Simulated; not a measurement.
# Ta8Co4, r2SCAN: a self-consistent calculation at fixed positions

Program: an electronic-structure code (development build), plane waves with its own PAW datasets. The cell is a slab in vacuum. It was generated, and needn't be a real material.

## Input

Lengths are in Å, energies in eV and positions fractional. Keys for the starting density, mixing and convergence are left out.

```yaml
crystal:
  lattice:
    - [11.933896, 0.0, 0.0]
    - [-1.221976, 4.91958, 0.0]
    - [0.0, 0.0, 13.572457]
  atoms:
    - { symbol: Ta, position: [0.911865, 0.21025, 0.165506] }
    - { symbol: Ta, position: [0.959559, 0.772576, 0.054497] }
    - { symbol: Ta, position: [0.844595, 0.672079, 0.262219] }
    - { symbol: Ta, position: [0.384624, 0.267162, 0.217839] }
    - { symbol: Ta, position: [0.488907, 0.38242, 0.010748] }
    - { symbol: Ta, position: [0.431097, 0.813282, 0.095023] }
    - { symbol: Ta, position: [0.235591, 0.050811, 0.034693] }
    - { symbol: Ta, position: [0.645977, 0.25633, 0.175349] }
    - { symbol: Co, position: [0.123787, 0.983191, 0.234467] }
    - { symbol: Co, position: [0.684852, 0.779251, 0.08742] }
    - { symbol: Co, position: [0.174959, 0.506721, 0.137672] }
    - { symbol: Co, position: [0.598623, 0.703761, 0.278001] }
kpoints:
  mp_grid: { grid: [2, 4, 1], shift: [0.5, 0.5, 0.0] }
magnetization:
  spin_polarized: false
scf:
  occupations: { method: fermi_dirac, width: 0.1352 }
  lower_state_search: "off"
hamiltonian:
  pseudopotentials: { kind: paw }
  xc: r2scan
basis:
  ecutwfc: 500
```

## Result

- Free energy: -100048.6408 eV per cell, -8337.3867 eV per atom (its zero depends on the PAW datasets)
- Energy extrapolated to zero smearing: -100047.8121 eV per cell
- Valence electrons: 172
- k-points at the start of the run: 4
- Spin: not polarised

Electrons near each atom are the smooth valence density's integral over a sphere (radii in Å: Ta 1.40, Co 1.39). The spheres may overlap, only waves up to 11 Å⁻¹ are summed, and the values aren't ionic charges.

| Atom | Electrons |
|---|---|
| Ta 1 | 10.86 |
| Ta 2 | 10.75 |
| Ta 3 | 10.82 |
| Ta 4 | 10.76 |
| Ta 5 | 10.95 |
| Ta 6 | 10.93 |
| Ta 7 | 10.74 |
| Ta 8 | 10.76 |
| Co 9 | 15.99 |
| Co 10 | 16.19 |
| Co 11 | 16.03 |
| Co 12 | 16.08 |

Long-wave Fourier components of the smooth valence density, as its integral over the cell times exp(-iG·r), in electrons:

| h k l | d, Å | Re | Im |
|---|---|---|---|
| 0 0 1 | 13.572 | 84.2 | -116 |
| 1 0 0 | 11.582 | -10.6 | 1.54 |
| 1 0 1 | 8.810 | -0.44 | -6.13 |
| 1 0 -1 | 8.810 | -12.7 | -9.83 |
| 0 0 2 | 6.786 | -25.3 | -73.1 |
| 1 0 2 | 5.855 | -13.2 | -12.1 |
| 1 0 -2 | 5.855 | -1.79 | -5.84 |
| 2 0 0 | 5.791 | 0.88 | -22.0 |
| 2 0 1 | 5.326 | -20.7 | -1.28 |
| 2 0 -1 | 5.326 | 20.8 | -6.99 |
| 1 -1 0 | 4.981 | 35.7 | -10.0 |
| 0 1 0 | 4.920 | 2.01 | 20.0 |
| 1 -1 1 | 4.676 | 7.49 | -26.0 |
| 1 -1 -1 | 4.676 | 11.9 | 19.7 |

This state isn't known to be the ground state.
